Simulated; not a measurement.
# As2LaCd2, r2SCAN: a self-consistent calculation at fixed positions

Program: an electronic-structure code (development build), plane waves with its own PAW datasets. The cell is a known structure type with other elements put in, then strained and with its atoms displaced. It was generated, and needn't be a real material.

## Input

Lengths are in Å, energies in eV and positions fractional. Keys for the starting density, mixing and convergence are left out.

```yaml
crystal:
  lattice:
    - [-0.009929, 4.468206, 0.008537]
    - [4.477615, -0.009929, 0.012247]
    - [2.219123, 2.218878, -5.301619]
  atoms:
    - { symbol: As, position: [0.365005, 0.366624, 0.20499] }
    - { symbol: As, position: [0.645609, 0.625506, 0.784506] }
    - { symbol: La, position: [0.001901, 0.039062, 0.977022] }
    - { symbol: Cd, position: [0.677932, 0.20177, 0.508071] }
    - { symbol: Cd, position: [0.26447, 0.889823, 0.445758] }
kpoints:
  mp_grid: { grid: [5, 4, 4], shift: [0.0, 0.0, 0.5] }
magnetization:
  spin_polarized: false
scf:
  occupations: { method: methfessel_paxton, width: 0.1197 }
  lower_state_search: "off"
hamiltonian:
  pseudopotentials: { kind: paw }
  xc: r2scan
basis:
  ecutwfc: 500
```

## Result

- Free energy: -32528.5353 eV per cell, -6505.7071 eV per atom (its zero depends on the PAW datasets)
- Energy extrapolated to zero smearing: -32528.5352 eV per cell
- Valence electrons: 81
- k-points at the start of the run: 40
- Spin: not polarised

Electrons near each atom are the smooth valence density's integral over a sphere (radii in Å: As 1.40, La 1.40, Cd 1.40). The spheres may overlap, only waves up to 11 Å⁻¹ are summed, and the values aren't ionic charges.

| Atom | Electrons |
|---|---|
| As 1 | 14.90 |
| As 2 | 14.37 |
| La 3 | 8.24 |
| Cd 4 | 19.03 |
| Cd 5 | 19.37 |

Long-wave Fourier components of the smooth valence density, as its integral over the cell times exp(-iG·r), in electrons:

| h k l | d, Å | Re | Im |
|---|---|---|---|
| 0 0 1 | 5.312 | -19.7 | -3.61 |
| 0 1 0 | 4.134 | 6.56 | -6.96 |
| 1 0 0 | 4.124 | -17.5 | -1.12 |
| 0 1 1 | 4.118 | -26.9 | -0.09 |
| 1 0 1 | 4.113 | -13.3 | 1.59 |
| 1 -1 0 | 3.170 | 1.43 | -12.2 |
| 1 1 1 | 3.156 | 1.88 | -0.88 |
| 0 1 -1 | 2.785 | -2.96 | 6.22 |
| 1 0 -1 | 2.780 | 26.2 | -0.89 |
| 0 1 2 | 2.770 | 13.2 | 0.54 |
| 1 0 2 | 2.770 | 9.55 | 2.50 |
| 1 -1 1 | 2.723 | 26.8 | 13.6 |
| 1 1 0 | 2.721 | 17.0 | -2.55 |
| 1 -1 -1 | 2.721 | 30.2 | 7.92 |

This state isn't known to be the ground state.
